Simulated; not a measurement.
# Ho2O2Cl2, PBE with spin-orbit coupling: a self-consistent calculation at fixed positions

Program: an electronic-structure code (development build), plane waves with its own PAW datasets. The cell matches entry 9009168 of the Crystallography Open Database, at 1.016 times its volume per atom.

## Input

Lengths are in Å, energies in eV and positions fractional. Keys for the starting density, mixing and convergence are left out.

```yaml
crystal:
  lattice:
    - [3.913515, 0.0, 0.0]
    - [0.0, 3.913515, 0.0]
    - [0.0, 0.0, 6.636791]
  atoms:
    - { symbol: Ho, position: [0.0, 0.5, 0.17], spin: 4, spin_axis: [-0.90585, -0.37739, -0.19237] }
    - { symbol: Ho, position: [0.5, 0.0, 0.83], spin: 4, spin_axis: [-0.90585, -0.37739, -0.19237] }
    - { symbol: O, position: [0.0, 0.0, 0.0] }
    - { symbol: O, position: [0.5, 0.5, 0.0] }
    - { symbol: Cl, position: [0.0, 0.5, 0.63] }
    - { symbol: Cl, position: [0.5, 0.0, 0.37] }
kpoints:
  mp_grid: { grid: [5, 5, 3], shift: [0.0, 0.0, 0.5] }
magnetization:
  noncollinear: true
  spin_orbit: true
scf:
  occupations: { method: fermi_dirac, width: 0.0641 }
hamiltonian:
  pseudopotentials: { kind: paw_fr }
  xc: pbe
basis:
  ecutwfc: 420
```

## Result

- Free energy: -25971.0702 eV per cell, -4328.5117 eV per atom (its zero depends on the PAW datasets)
- Energy extrapolated to zero smearing: -25971.0697 eV per cell
- Valence electrons: 68
- k-points at the start of the run: 75 (the crystal's symmetry wasn't imposed)
- Spin: spinor wavefunctions
- Total spin moment of the cell: about (-6.8, 0.1, 0.0) μB

Electrons near each atom are the smooth valence density's integral over a sphere (radii in Å: Ho 1.40, O 0.95, Cl 1.28). The spheres may overlap, only waves up to 11 Å⁻¹ are summed, and the values aren't ionic charges. The spin moments are the program's own, under a smooth weight round each atom that overlaps its neighbours', so an atom can show some of a neighbour's spin and they needn't add up to the total.

| Atom | Electrons | Spin moment (x, y, z), μB |
|---|---|---|
| Ho 1 | 18.86 | -3.23, -1.48, 0.24 |
| Ho 2 | 18.86 | -3.16, 1.62, -0.26 |
| O 3 | 5.74 | -0.16, 0.01, 0.00 |
| O 4 | 5.74 | -0.16, 0.00, 0.00 |
| Cl 5 | 6.26 | -0.01, 0.00, 0.00 |
| Cl 6 | 6.26 | -0.01, 0.00, 0.00 |

Long-wave Fourier components of the smooth valence density, as its integral over the cell times exp(-iG·r), in electrons:

| h k l | d, Å | Re | Im |
|---|---|---|---|
| 0 0 1 | 6.637 | 21.1 | 0.00 |
| 0 1 1 | 3.371 | 0.00 | 19.3 |
| 0 1 -1 | 3.371 | 0.00 | -19.3 |
| 1 0 1 | 3.371 | 0.00 | -19.3 |
| 1 0 -1 | 3.371 | 0.00 | 19.3 |
| 0 0 2 | 3.318 | -6.11 | 0.00 |
| 1 1 0 | 2.767 | -23.0 | 0.00 |
| 1 -1 0 | 2.767 | -23.0 | 0.00 |
| 1 1 1 | 2.554 | 0.32 | 0.00 |
| 1 1 -1 | 2.554 | 0.32 | -0.01 |
| 1 -1 1 | 2.554 | 0.32 | -0.01 |
| 1 -1 -1 | 2.554 | 0.32 | 0.00 |
| 0 1 2 | 2.531 | 0.00 | 25.3 |
| 0 1 -2 | 2.531 | 0.00 | -25.3 |

This state isn't known to be the ground state. An open f shell has many self-consistent states, and a run often ends in a higher one.
